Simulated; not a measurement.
# In4Bi2, r2SCAN: a self-consistent calculation at fixed positions

Program: an electronic-structure code (development build), plane waves with its own PAW datasets. The cell is strained, with displaced atoms. It was generated, and needn't be a real material.

## Input

Lengths are in Å, energies in eV and positions fractional. Keys for the starting density, mixing and convergence are left out.

```yaml
crystal:
  lattice:
    - [5.464103, -0.054176, -0.218452]
    - [-2.778969, 4.817274, 0.090267]
    - [-0.260898, -0.026146, 6.311622]
  atoms:
    - { symbol: In, position: [0.967251, 0.969755, 0.042754] }
    - { symbol: In, position: [0.927282, 0.948307, 0.509064] }
    - { symbol: In, position: [0.331472, 0.567387, 0.770954] }
    - { symbol: In, position: [0.586575, 0.300925, 0.265581] }
    - { symbol: Bi, position: [0.363195, 0.690054, 0.224692] }
    - { symbol: Bi, position: [0.732607, 0.302282, 0.741825] }
kpoints:
  mp_grid: { grid: [4, 4, 3], shift: [0.5, 0.5, 0.0] }
magnetization:
  spin_polarized: false
scf:
  occupations: { method: methfessel_paxton, width: 0.135 }
  lower_state_search: "off"
hamiltonian:
  pseudopotentials: { kind: paw }
  xc: r2scan
basis:
  ecutwfc: 500
```

## Result

- Free energy: -47268.4984 eV per cell, -7878.0831 eV per atom (its zero depends on the PAW datasets)
- Energy extrapolated to zero smearing: -47268.4984 eV per cell
- Valence electrons: 82
- k-points at the start of the run: 24
- Spin: not polarised

Electrons near each atom are the smooth valence density's integral over a sphere (radii in Å: In 1.40, Bi 1.40). The spheres may overlap, only waves up to 11 Å⁻¹ are summed, and the values aren't ionic charges.

| Atom | Electrons |
|---|---|
| In 1 | 11.41 |
| In 2 | 11.40 |
| In 3 | 11.44 |
| In 4 | 11.42 |
| Bi 5 | 12.92 |
| Bi 6 | 12.89 |

Long-wave Fourier components of the smooth valence density, as its integral over the cell times exp(-iG·r), in electrons:

| h k l | d, Å | Re | Im |
|---|---|---|---|
| 0 0 1 | 6.296 | 1.34 | -2.21 |
| 0 1 0 | 4.789 | -0.68 | -0.49 |
| 1 -1 0 | 4.778 | 3.37 | 6.94 |
| 1 0 0 | 4.696 | -3.20 | 5.58 |
| 1 -1 -1 | 3.935 | 4.77 | 6.22 |
| 1 0 -1 | 3.907 | 4.18 | -12.3 |
| 0 1 -1 | 3.829 | -7.67 | 8.84 |
| 0 1 1 | 3.795 | 5.21 | -4.76 |
| 1 -1 1 | 3.690 | -5.07 | -0.87 |
| 1 0 1 | 3.636 | -4.55 | 1.27 |
| 0 0 2 | 3.148 | -16.9 | -4.79 |
| 1 -2 0 | 2.780 | 35.4 | -13.0 |
| 1 1 0 | 2.731 | 35.6 | 12.2 |
| 2 -1 0 | 2.725 | 33.5 | -1.25 |

This state isn't known to be the ground state.
